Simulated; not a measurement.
# NGeCa3, a composed functional: a self-consistent calculation at fixed positions

Program: an electronic-structure code (development build), plane waves with its own PAW datasets. The cell is a slab in vacuum. It was generated, and needn't be a real material.

## Input

Lengths are in Å, energies in eV and positions fractional. Keys for the starting density, mixing and convergence are left out.

```yaml
crystal:
  lattice:
    - [4.706231, 0.0, 0.0]
    - [-0.042764, -4.73617, 0.0]
    - [0.0, 0.0, 19.42237423]
  atoms:
    - { symbol: "N", position: [0.515023, 0.488176, 0.56236041] }
    - { symbol: Ge, position: [0.011857, 0.011403, 0.43917137] }
    - { symbol: Ca, position: [0.499431, 0.501151, 0.4376396] }
    - { symbol: Ca, position: [0.491845, 0.968167, 0.56124895] }
    - { symbol: Ca, position: [0.977256, 0.495349, 0.55717082] }
kpoints:
  mp_grid: { grid: [4, 4, 1], shift: [0.5, 0.5, 0.0] }
magnetization:
  spin_polarized: false
scf:
  occupations: { method: fermi_dirac }
  lower_state_search: "off"
hamiltonian:
  pseudopotentials: { kind: paw }
  xc:
    exchange: { pbe: { weight: 1.0, kappa: 0.961, mu: 0.2514 } }
    correlation: pbe
efield:
  axis: 3
  dipole_correction: true
basis:
  ecutwfc: 420
```

## Result

- Free energy: -10180.5914 eV per cell, -2036.1183 eV per atom (its zero depends on the PAW datasets)
- Energy extrapolated to zero smearing: -10180.5210 eV per cell
- Valence electrons: 49
- k-points at the start of the run: 8
- Spin: not polarised

Electrons near each atom are the smooth valence density's integral over a sphere (radii in Å: N 1.02, Ge 1.40, Ca 1.40). The spheres may overlap, only waves up to 11 Å⁻¹ are summed, and the values aren't ionic charges.

| Atom | Electrons |
|---|---|
| N 1 | 4.76 |
| Ge 2 | 12.69 |
| Ca 3 | 8.42 |
| Ca 4 | 8.58 |
| Ca 5 | 8.65 |

Long-wave Fourier components of the smooth valence density, as its integral over the cell times exp(-iG·r), in electrons:

| h k l | d, Å | Re | Im |
|---|---|---|---|
| 0 0 1 | 19.422 | -44.8 | 0.09 |
| 0 0 2 | 9.711 | 33.5 | -0.16 |
| 0 0 3 | 6.474 | -18.1 | 0.23 |
| 0 0 4 | 4.856 | 2.07 | -0.29 |
| 0 1 0 | 4.736 | -0.35 | 0.12 |
| 1 0 0 | 4.706 | -0.22 | 0.22 |
| 0 1 1 | 4.601 | -0.30 | -3.48 |
| 0 1 -1 | 4.601 | 0.95 | 3.26 |
| 1 0 1 | 4.574 | -0.67 | -3.88 |
| 1 0 -1 | 4.574 | 0.81 | 3.47 |
| 0 1 2 | 4.257 | 0.89 | 6.16 |
| 0 1 -2 | 4.257 | -1.38 | -5.99 |
| 1 0 2 | 4.235 | 1.65 | 6.69 |
| 1 0 -2 | 4.235 | -1.01 | -6.37 |

This state isn't known to be the ground state.
